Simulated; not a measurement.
# PtV3, PBE +U with spin-orbit coupling: a self-consistent calculation at fixed positions

Program: an electronic-structure code (development build), plane waves with its own PAW datasets. The cell matches entry 2310268 of the Crystallography Open Database, at 0.978 times its volume per atom.

## Input

Lengths are in Å, energies in eV and positions fractional. Keys for the starting density, mixing and convergence are left out.

```yaml
crystal:
  lattice:
    - [3.88961871, 0.0, 0.0]
    - [0.0, 3.88961871, 0.0]
    - [0.0, 0.0, 3.88961871]
  atoms:
    - { symbol: Pt, position: [0.0, 0.0, 0.0] }
    - { symbol: V, position: [0.0, 0.5, 0.5], spin: 2, spin_axis: [0.49969, -0.73579, 0.45708] }
    - { symbol: V, position: [0.5, 0.0, 0.5], spin: 2, spin_axis: [0.49969, -0.73579, 0.45708] }
    - { symbol: V, position: [0.5, 0.5, 0.0], spin: 2, spin_axis: [0.49969, -0.73579, 0.45708] }
kpoints:
  mp_grid: { grid: [5, 5, 5], shift: [0.5, 0.5, 0.5] }
magnetization:
  noncollinear: true
  spin_orbit: true
scf:
  occupations: { method: gaussian, width: 0.0108 }
hamiltonian:
  pseudopotentials: { kind: paw_fr }
  xc: pbe
  hubbard:
    projectors: all-electron-ortho-atomic
    sites: [{ species: V, l: d, u_eff: 6.37 }]
basis:
  ecutwfc: 420
```

## Result

- Free energy: -21282.7957 eV per cell, -5320.6989 eV per atom (its zero depends on the PAW datasets)
- Energy extrapolated to zero smearing: -21282.7957 eV per cell
- Valence electrons: 57
- k-points at the start of the run: 63
- Spin: spinor wavefunctions
- Total spin moment of the cell: about (-0.9, -1.4, 0.3) μB

Electrons near each atom are the smooth valence density's integral over a sphere (radii in Å: Pt 1.40, V 1.40). The spheres may overlap, only waves up to 11 Å⁻¹ are summed, and the values aren't ionic charges. The spin moments are the program's own, under a smooth weight round each atom that overlaps its neighbours', so an atom can show some of a neighbour's spin and they needn't add up to the total.

| Atom | Electrons | Spin moment (x, y, z), μB |
|---|---|---|
| Pt 1 | 17.33 | -0.03, -0.05, 0.01 |
| V 2 | 12.19 | -1.43, -1.78, 0.46 |
| V 3 | 12.36 | -1.34, 2.16, 0.26 |
| V 4 | 12.35 | 2.00, -1.56, -0.47 |

Eigenvalues of the Hubbard occupation matrices (spin and orbital together):

- V 2 3d: 0.05 0.05 0.06 0.08 0.10 0.11 0.21 0.97 0.97 0.97
- V 3 3d: 0.05 0.05 0.05 0.06 0.07 0.07 0.84 0.86 0.92 0.93
- V 4 3d: 0.04 0.05 0.05 0.06 0.07 0.07 0.84 0.86 0.92 0.93

Long-wave Fourier components of the smooth valence density, as its integral over the cell times exp(-iG·r), in electrons:

| h k l | d, Å | Re | Im |
|---|---|---|---|
| 0 0 1 | 3.890 | 3.47 | 0.00 |
| 0 1 0 | 3.890 | 3.48 | 0.00 |
| 1 0 0 | 3.890 | 3.26 | 0.00 |
| 0 1 1 | 2.750 | 2.04 | 0.00 |
| 0 1 -1 | 2.750 | 2.04 | 0.00 |
| 1 0 1 | 2.750 | 2.23 | 0.00 |
| 1 0 -1 | 2.750 | 2.23 | 0.00 |
| 1 1 0 | 2.750 | 2.24 | 0.00 |
| 1 -1 0 | 2.750 | 2.23 | 0.00 |
| 1 1 1 | 2.246 | 27.3 | 0.00 |
| 1 1 -1 | 2.246 | 27.3 | 0.00 |
| 1 -1 1 | 2.246 | 27.3 | 0.00 |
| 1 -1 -1 | 2.246 | 27.3 | 0.00 |
| 0 0 2 | 1.945 | 22.7 | 0.00 |

This state isn't known to be the ground state.
